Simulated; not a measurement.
# Pd2Tl4CsHgCl3, a composed functional: a self-consistent calculation at fixed positions

Program: an electronic-structure code (development build), plane waves with its own PAW datasets. The cell is a stack of two films. It was generated, and needn't be a real material.

## Input

Lengths are in Å, energies in eV and positions fractional. Keys for the starting density, mixing and convergence are left out.

```yaml
crystal:
  lattice:
    - [5.439844, 0.049073, -0.098381]
    - [-0.785137, -5.249556, 0.042978]
    - [-0.191758, -0.058881, 10.431453]
  atoms:
    - { symbol: Pd, position: [0.109281, 0.588227, 0.104732] }
    - { symbol: Pd, position: [0.445209, 0.38643, 0.331463] }
    - { symbol: Tl, position: [0.060632, 0.001834, 0.144504] }
    - { symbol: Tl, position: [0.702881, 0.473109, 0.046423] }
    - { symbol: Tl, position: [0.522671, 0.881285, 0.274212] }
    - { symbol: Tl, position: [0.008607, 0.496009, 0.309411] }
    - { symbol: Cs, position: [0.503572, 0.617406, 0.605571] }
    - { symbol: Hg, position: [0.933476, 0.095935, 0.832256] }
    - { symbol: Cl, position: [0.989686, 0.114991, 0.583953] }
    - { symbol: Cl, position: [0.447679, 0.039612, 0.847147] }
    - { symbol: Cl, position: [0.968573, 0.64245, 0.846942] }
kpoints:
  mp_grid: { grid: [4, 4, 2], shift: [0.0, 0.0, 0.0] }
magnetization:
  spin_polarized: false
scf:
  occupations: { method: cold, width: 0.0427 }
  lower_state_search: "off"
hamiltonian:
  pseudopotentials: { kind: paw }
  xc:
    exchange: { pbe: { weight: 1.0, kappa: 1.204, mu: 0.1534 } }
    correlation: pbe
basis:
  ecutwfc: 420
```

## Result

- Free energy: -81713.2073 eV per cell, -7428.4734 eV per atom (its zero depends on the PAW datasets)
- Energy extrapolated to zero smearing: -81713.2075 eV per cell
- Valence electrons: 138
- k-points at the start of the run: 20
- Spin: not polarised

Electrons near each atom are the smooth valence density's integral over a sphere (radii in Å: Pd 1.40, Tl 1.40, Cs 1.40, Hg 1.40, Cl 1.28). The spheres may overlap, only waves up to 11 Å⁻¹ are summed, and the values aren't ionic charges.

| Atom | Electrons |
|---|---|
| Pd 1 | 18.02 |
| Pd 2 | 17.29 |
| Tl 3 | 11.51 |
| Tl 4 | 11.50 |
| Tl 5 | 11.33 |
| Tl 6 | 11.63 |
| Cs 7 | 6.70 |
| Hg 8 | 18.55 |
| Cl 9 | 6.17 |
| Cl 10 | 6.17 |
| Cl 11 | 6.27 |

Long-wave Fourier components of the smooth valence density, as its integral over the cell times exp(-iG·r), in electrons:

| h k l | d, Å | Re | Im |
|---|---|---|---|
| 0 0 1 | 10.426 | 23.0 | -26.4 |
| 1 0 0 | 5.370 | 19.3 | -1.49 |
| 0 1 0 | 5.242 | -11.8 | -3.49 |
| 0 0 2 | 5.213 | -23.7 | 6.94 |
| 1 0 -1 | 4.842 | 39.2 | -7.58 |
| 1 0 1 | 4.709 | 8.99 | 15.8 |
| 0 1 1 | 4.704 | 9.40 | 33.2 |
| 0 1 -1 | 4.663 | -5.04 | -21.7 |
| 1 -1 0 | 4.084 | 2.86 | 4.97 |
| 1 -1 -1 | 3.848 | -2.38 | -19.6 |
| 1 0 -2 | 3.806 | 8.80 | 16.8 |
| 1 -1 1 | 3.759 | -21.8 | -0.80 |
| 0 1 2 | 3.716 | 5.13 | 9.25 |
| 1 0 2 | 3.678 | -5.65 | -8.02 |

This state isn't known to be the ground state.
